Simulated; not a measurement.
# Cu2Ba2Fe4O10, PBE +U: a self-consistent calculation at fixed positions

Program: an electronic-structure code (development build), plane waves with its own PAW datasets. The cell is a known structure type with other elements put in, at an estimated volume. It was generated, and needn't be a real material.

## Input

Lengths are in Å, energies in eV and positions fractional. Keys for the starting density, mixing and convergence are left out.

```yaml
crystal:
  lattice:
    - [3.83473764, 3.82045907, 0.0]
    - [3.83473764, -3.82045907, 0.0]
    - [0.0, 0.0, 7.38138868]
  atoms:
    - { symbol: Cu, position: [0.0, 0.0, 0.5], spin: 1.0 }
    - { symbol: Cu, position: [0.5, 0.5, 0.5], spin: 1.0 }
    - { symbol: Ba, position: [0.0, 0.0, 0.0] }
    - { symbol: Ba, position: [0.5, 0.5, 0.0] }
    - { symbol: Fe, position: [0.0, 0.5, 0.26414], spin: 4.0 }
    - { symbol: Fe, position: [0.5, 0.0, 0.26414], spin: 4.0 }
    - { symbol: Fe, position: [0.0, 0.5, 0.73586], spin: 4.0 }
    - { symbol: Fe, position: [0.5, 0.0, 0.73586], spin: 4.0 }
    - { symbol: O, position: [0.0, 0.5, 0.0] }
    - { symbol: O, position: [0.5, 0.0, 0.0] }
    - { symbol: O, position: [0.25, 0.25, 0.314] }
    - { symbol: O, position: [0.75, 0.75, 0.314] }
    - { symbol: O, position: [0.25, 0.25, 0.686] }
    - { symbol: O, position: [0.75, 0.75, 0.686] }
    - { symbol: O, position: [0.25, 0.75, 0.3125] }
    - { symbol: O, position: [0.75, 0.25, 0.3125] }
    - { symbol: O, position: [0.25, 0.75, 0.6875] }
    - { symbol: O, position: [0.75, 0.25, 0.6875] }
kpoints:
  mp_grid: { grid: [4, 4, 3], shift: [0.0, 0.0, 0.0] }
magnetization:
  spin_polarized: true
scf:
  occupations: { method: fermi_dirac }
hamiltonian:
  pseudopotentials: { kind: paw }
  xc: pbe
  hubbard:
    projectors: all-electron-ortho-atomic
    sites:
      - { species: Cu, l: d, u_eff: 4.54 }
      - { species: Fe, l: d, u_eff: 6.22 }
basis:
  ecutwfc: 420
```

## Result

- Free energy: -48731.5944 eV per cell, -2707.3108 eV per atom (its zero depends on the PAW datasets)
- Energy extrapolated to zero smearing: -48731.5254 eV per cell
- Valence electrons: 182
- k-points at the start of the run: 26 (the crystal's symmetry wasn't imposed)
- Spin: collinear
- Total spin moment of the cell: about 2.0 μB

Electrons near each atom are the smooth valence density's integral over a sphere (radii in Å: Cu 1.40, Ba 1.40, Fe 1.40, O 0.95). The spheres may overlap, only waves up to 11 Å⁻¹ are summed, and the values aren't ionic charges. The spin moments are the program's own, from other spheres that don't overlap.

| Atom | Electrons | Spin moment, μB |
|---|---|---|
| Cu 1 | 18.12 | 0.45 |
| Cu 2 | 18.12 | 0.45 |
| Ba 3 | 7.48 | 0.00 |
| Ba 4 | 7.48 | 0.00 |
| Fe 5 | 16.04 | -3.80 |
| Fe 6 | 16.05 | 3.79 |
| Fe 7 | 16.05 | 3.79 |
| Fe 8 | 16.04 | -3.80 |
| O 9 | 5.75 | 0.00 |
| O 10 | 5.75 | 0.00 |
| O 11 | 5.66 | 0.12 |
| O 12 | 5.66 | 0.12 |
| O 13 | 5.66 | 0.12 |
| O 14 | 5.66 | 0.12 |
| O 15 | 5.66 | 0.12 |
| O 16 | 5.66 | 0.12 |
| O 17 | 5.66 | 0.12 |
| O 18 | 5.66 | 0.12 |

Long-wave Fourier components of the smooth valence density, as its integral over the cell times exp(-iG·r), in electrons:

| h k l | d, Å | Re | Im |
|---|---|---|---|
| 0 0 1 | 7.381 | -31.4 | 0.00 |
| 1 1 0 | 3.835 | -18.3 | 0.00 |
| 1 -1 0 | 3.821 | -18.3 | 0.00 |
| 0 0 2 | 3.691 | -25.7 | 0.00 |
| 1 1 1 | 3.403 | -27.5 | 0.00 |
| 1 1 -1 | 3.403 | -27.5 | 0.00 |
| 1 -1 1 | 3.393 | -27.8 | 0.00 |
| 1 -1 -1 | 3.393 | -27.8 | 0.00 |
| 0 2 0 | 2.707 | 49.9 | 0.00 |
| 2 0 0 | 2.707 | 49.9 | 0.00 |
| 1 1 2 | 2.659 | 65.1 | 0.00 |
| 1 1 -2 | 2.659 | 65.1 | 0.00 |
| 1 -1 2 | 2.654 | 65.5 | 0.00 |
| 1 -1 -2 | 2.654 | 65.5 | 0.00 |

This state isn't known to be the ground state.
